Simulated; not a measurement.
# Si4La4, r2SCAN with spin-orbit coupling: a self-consistent calculation at fixed positions

Program: an electronic-structure code (development build), plane waves with its own PAW datasets. The cell is a known structure type with other elements put in, then strained and with its atoms displaced. It was generated, and needn't be a real material.

## Input

Lengths are in Å, energies in eV and positions fractional. Keys for the starting density, mixing and convergence are left out.

```yaml
crystal:
  lattice:
    - [7.724738, -0.004758, -0.064414]
    - [-0.002605, 4.214985, -0.034749]
    - [-0.048837, -0.048116, 5.790329]
  atoms:
    - { symbol: Si, position: [0.982345, 0.217497, 0.61863] }
    - { symbol: Si, position: [0.412053, 0.74875, 0.092241] }
    - { symbol: Si, position: [0.550226, 0.18674, 0.831548] }
    - { symbol: Si, position: [0.970743, 0.667392, 0.386761] }
    - { symbol: La, position: [0.172734, 0.196138, 0.112595] }
    - { symbol: La, position: [0.314707, 0.664652, 0.638281] }
    - { symbol: La, position: [0.693295, 0.222453, 0.364283] }
    - { symbol: La, position: [0.838922, 0.755307, 0.836926] }
kpoints:
  mp_grid: { grid: [3, 4, 3], shift: [0.0, 0.5, 0.5] }
magnetization:
  noncollinear: true
  spin_orbit: true
scf:
  occupations: { method: methfessel_paxton, width: 0.0606 }
hamiltonian:
  pseudopotentials: { kind: paw_fr }
  xc: r2scan
basis:
  ecutwfc: 500
```

## Result

- Free energy: -27560.7807 eV per cell, -3445.0976 eV per atom (its zero depends on the PAW datasets)
- Energy extrapolated to zero smearing: -27560.7802 eV per cell
- Valence electrons: 60
- k-points at the start of the run: 18
- Spin: spinor wavefunctions, with every site's spin moment under 0.01 μB

Electrons near each atom are the smooth valence density's integral over a sphere (radii in Å: Si 1.40, La 1.40). The spheres may overlap, only waves up to 11 Å⁻¹ are summed, and the values aren't ionic charges.

| Atom | Electrons |
|---|---|
| Si 1 | 3.77 |
| Si 2 | 3.44 |
| Si 3 | 3.36 |
| Si 4 | 3.61 |
| La 5 | 8.38 |
| La 6 | 8.35 |
| La 7 | 8.37 |
| La 8 | 8.47 |

Long-wave Fourier components of the smooth valence density, as its integral over the cell times exp(-iG·r), in electrons:

| h k l | d, Å | Re | Im |
|---|---|---|---|
| 1 0 0 | 7.724 | 2.92 | 0.13 |
| 0 0 1 | 5.789 | -0.69 | 2.86 |
| 1 0 -1 | 4.670 | 1.78 | -3.08 |
| 1 0 1 | 4.596 | 0.63 | -3.14 |
| 0 1 0 | 4.215 | 0.36 | -0.43 |
| 2 0 0 | 3.862 | -8.03 | 2.66 |
| 1 -1 0 | 3.702 | -1.23 | 1.77 |
| 1 1 0 | 3.697 | 2.09 | 2.39 |
| 0 1 -1 | 3.434 | 13.0 | 2.33 |
| 0 1 1 | 3.381 | -6.81 | -1.95 |
| 2 0 -1 | 3.238 | 9.54 | -1.74 |
| 2 0 1 | 3.188 | -8.78 | -0.02 |
| 1 1 -1 | 3.148 | -5.28 | -2.83 |
| 1 -1 1 | 3.128 | 7.57 | -0.17 |

This state isn't known to be the ground state.
